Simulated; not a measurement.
# F6O4Mo2Rb2, a composed functional: a self-consistent calculation at fixed positions

Program: an electronic-structure code (development build), plane waves with its own PAW datasets. The cell is a known structure type with other elements put in, at an estimated volume. It was generated, and needn't be a real material.

## Input

Lengths are in Å, energies in eV and positions fractional. Keys for the starting density, mixing and convergence are left out.

```yaml
crystal:
  lattice:
    - [0.0, 6.343357, 0.0]
    - [5.395341, 0.0, 0.0]
    - [2.69767, 3.171678, -6.937709]
  atoms:
    - { symbol: F, position: [0.5, 0.5, 0.5] }
    - { symbol: F, position: [0.5, 0.0, 0.5] }
    - { symbol: O, position: [0.313, 0.304, 0.874] }
    - { symbol: O, position: [0.313, 0.822, 0.874] }
    - { symbol: O, position: [0.687, 0.178, 0.126] }
    - { symbol: O, position: [0.687, 0.696, 0.126] }
    - { symbol: Mo, position: [0.3864, 0.1364, 0.7272] }
    - { symbol: Mo, position: [0.6136, 0.8636, 0.2728] }
    - { symbol: F, position: [0.698, 0.161, 0.678] }
    - { symbol: F, position: [0.124, 0.161, 0.678] }
    - { symbol: F, position: [0.302, 0.839, 0.322] }
    - { symbol: F, position: [0.876, 0.839, 0.322] }
    - { symbol: Rb, position: [0.8808, 0.6308, 0.7384] }
    - { symbol: Rb, position: [0.1192, 0.3692, 0.2616] }
kpoints:
  mp_grid: { grid: [3, 4, 3], shift: [0.0, 0.0, 0.5] }
magnetization:
  spin_polarized: false
scf:
  occupations: { method: fermi_dirac }
  lower_state_search: "off"
hamiltonian:
  pseudopotentials: { kind: paw }
  xc: { exchange: r2scan, correlation: pbe }
basis:
  ecutwfc: 500
```

## Result

- Free energy: -23631.4369 eV per cell, -1687.9598 eV per atom (its zero depends on the PAW datasets)
- Energy extrapolated to zero smearing: -23631.4369 eV per cell
- Valence electrons: 112
- k-points at the start of the run: 14
- Spin: not polarised

Electrons near each atom are the smooth valence density's integral over a sphere (radii in Å: F 0.96, O 0.95, Mo 1.40, Rb 1.40). The spheres may overlap, only waves up to 11 Å⁻¹ are summed, and the values aren't ionic charges.

| Atom | Electrons |
|---|---|
| F 1 | 6.83 |
| F 2 | 6.83 |
| O 3 | 5.86 |
| O 4 | 5.86 |
| O 5 | 5.86 |
| O 6 | 5.86 |
| Mo 7 | 14.88 |
| Mo 8 | 14.88 |
| F 9 | 6.82 |
| F 10 | 6.82 |
| F 11 | 6.82 |
| F 12 | 6.82 |
| Rb 13 | 7.45 |
| Rb 14 | 7.45 |

Long-wave Fourier components of the smooth valence density, as its integral over the cell times exp(-iG·r), in electrons:

| h k l | d, Å | Re | Im |
|---|---|---|---|
| 0 0 1 | 6.938 | -13.5 | 0.00 |
| 1 0 0 | 5.769 | -23.7 | 0.00 |
| 1 0 1 | 5.769 | 23.7 | 0.00 |
| 0 1 0 | 5.029 | 20.0 | 0.00 |
| 0 1 1 | 5.029 | 20.0 | 0.00 |
| 1 0 2 | 3.737 | 9.16 | 0.00 |
| 1 0 -1 | 3.737 | -9.16 | 0.00 |
| 1 1 2 | 3.536 | 22.8 | 0.00 |
| 1 1 0 | 3.536 | -22.8 | 0.00 |
| 1 -1 1 | 3.536 | 22.8 | 0.00 |
| 1 -1 -1 | 3.536 | -22.8 | 0.00 |
| 0 1 2 | 3.511 | -29.6 | 0.00 |
| 0 1 -1 | 3.511 | -29.6 | 0.00 |
| 0 0 2 | 3.469 | -29.0 | 0.00 |

This state isn't known to be the ground state.
